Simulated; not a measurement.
# La2Si4Br2, PBE: a self-consistent calculation at fixed positions

Program: an electronic-structure code (development build), plane waves with its own PAW datasets. The cell is a known structure type with other elements put in, then strained and with its atoms displaced. It was generated, and needn't be a real material.

## Input

Lengths are in Å, energies in eV and positions fractional. Keys for the starting density, mixing and convergence are left out.

```yaml
crystal:
  lattice:
    - [2.198552, 3.622613, -0.02001]
    - [-2.195047, 3.62059, -0.010759]
    - [-0.025215, -0.048421, 12.058748]
  atoms:
    - { symbol: La, position: [0.998133, 0.961, 0.201635] }
    - { symbol: La, position: [0.899055, 0.081535, 0.794042] }
    - { symbol: Si, position: [0.279997, 0.400752, 0.034495] }
    - { symbol: Si, position: [0.655599, 0.698831, 0.995175] }
    - { symbol: Si, position: [0.33395, 0.302718, 0.357909] }
    - { symbol: Si, position: [0.672664, 0.724859, 0.65761] }
    - { symbol: Br, position: [0.33697, 0.382496, 0.584135] }
    - { symbol: Br, position: [0.606981, 0.614694, 0.421938] }
kpoints:
  mp_grid: { grid: [5, 5, 2], shift: [0.0, 0.5, 0.0] }
magnetization:
  spin_polarized: false
scf:
  occupations: { method: fermi_dirac }
  lower_state_search: "off"
hamiltonian:
  pseudopotentials: { kind: paw }
  xc: pbe
basis:
  ecutwfc: 420
```

## Result

- Free energy: -20607.7138 eV per cell, -2575.9642 eV per atom (its zero depends on the PAW datasets)
- Energy extrapolated to zero smearing: -20607.6073 eV per cell
- Valence electrons: 52
- k-points at the start of the run: 26
- Spin: not polarised

Electrons near each atom are the smooth valence density's integral over a sphere (radii in Å: La 1.40, Si 1.40, Br 1.40). The spheres may overlap, only waves up to 11 Å⁻¹ are summed, and the values aren't ionic charges.

| Atom | Electrons |
|---|---|
| La 1 | 8.24 |
| La 2 | 8.28 |
| Si 3 | 3.27 |
| Si 4 | 3.22 |
| Si 5 | 3.38 |
| Si 6 | 3.32 |
| Br 7 | 6.19 |
| Br 8 | 6.26 |

Long-wave Fourier components of the smooth valence density, as its integral over the cell times exp(-iG·r), in electrons:

| h k l | d, Å | Re | Im |
|---|---|---|---|
| 0 0 1 | 12.058 | -2.68 | -0.16 |
| 0 0 2 | 6.029 | -4.19 | -1.52 |
| 0 0 3 | 4.019 | -2.28 | -1.97 |
| 1 0 0 | 3.758 | 1.86 | 2.26 |
| 0 1 0 | 3.755 | 1.45 | -0.66 |
| 1 1 0 | 3.622 | 6.00 | 2.50 |
| 1 0 -1 | 3.596 | 9.73 | 1.91 |
| 0 1 -1 | 3.586 | 2.99 | 0.44 |
| 0 1 1 | 3.584 | 9.31 | 0.40 |
| 1 0 1 | 3.580 | 3.49 | 0.95 |
| 1 1 -1 | 3.476 | 3.17 | 1.19 |
| 1 1 1 | 3.461 | 1.85 | -0.11 |
| 1 0 -2 | 3.200 | -5.41 | -1.54 |
| 0 1 -2 | 3.188 | -10.4 | 1.54 |

This state isn't known to be the ground state.
